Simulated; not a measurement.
# DySi2Pt2, r2SCAN: a self-consistent calculation at fixed positions

Program: an electronic-structure code (development build), plane waves with its own PAW datasets. The cell is a known structure type with other elements put in, then strained and with its atoms displaced. It was generated, and needn't be a real material.

## Input

Lengths are in Å, energies in eV and positions fractional. Keys for the starting density, mixing and convergence are left out.

```yaml
crystal:
  lattice:
    - [-0.011316, 4.199405, -0.04459]
    - [4.183481, -0.011316, 0.037798]
    - [2.041506, 2.14663, -5.024592]
  atoms:
    - { symbol: Dy, position: [0.04713, 0.020642, 0.049176] }
    - { symbol: Si, position: [0.298253, 0.411532, 0.252459] }
    - { symbol: Si, position: [0.60687, 0.627384, 0.74755] }
    - { symbol: Pt, position: [0.798768, 0.238164, 0.538588] }
    - { symbol: Pt, position: [0.322736, 0.681138, 0.510806] }
kpoints:
  mp_grid: { grid: [5, 5, 4], shift: [0.5, 0.0, 0.5] }
magnetization:
  spin_polarized: false
scf:
  occupations: { method: fermi_dirac, width: 0.0407 }
  lower_state_search: standard
hamiltonian:
  pseudopotentials: { kind: paw }
  xc: r2scan
basis:
  ecutwfc: 500
```

## Result

- Free energy: -36967.4720 eV per cell, -7393.4944 eV per atom (its zero depends on the PAW datasets)
- Energy extrapolated to zero smearing: -36967.4299 eV per cell
- Valence electrons: 64
- k-points at the start of the run: 50
- Spin: not polarised

Electrons near each atom are the smooth valence density's integral over a sphere (radii in Å: Dy 1.40, Si 1.40, Pt 1.40). The spheres may overlap, only waves up to 11 Å⁻¹ are summed, and the values aren't ionic charges.

| Atom | Electrons |
|---|---|
| Dy 1 | 17.87 |
| Si 2 | 4.45 |
| Si 3 | 4.26 |
| Pt 4 | 17.51 |
| Pt 5 | 17.48 |

Long-wave Fourier components of the smooth valence density, as its integral over the cell times exp(-iG·r), in electrons:

| h k l | d, Å | Re | Im |
|---|---|---|---|
| 0 0 1 | 5.020 | -13.7 | -0.44 |
| 1 0 1 | 3.903 | 8.90 | -9.21 |
| 0 1 0 | 3.886 | 7.15 | -2.78 |
| 1 0 0 | 3.845 | 10.2 | -4.23 |
| 0 1 1 | 3.837 | 17.9 | -5.30 |
| 1 -1 0 | 2.971 | -2.64 | 11.3 |
| 1 1 1 | 2.956 | -9.07 | -1.99 |
| 1 0 2 | 2.644 | 9.07 | -10.0 |
| 0 1 -1 | 2.636 | 13.7 | 2.64 |
| 0 1 2 | 2.591 | 2.80 | -7.46 |
| 1 0 -1 | 2.591 | 15.1 | -0.20 |
| 1 -1 1 | 2.588 | 23.2 | -18.1 |
| 1 1 2 | 2.550 | 21.5 | -17.0 |
| 1 1 0 | 2.545 | 27.9 | -6.97 |

This state isn't known to be the ground state.
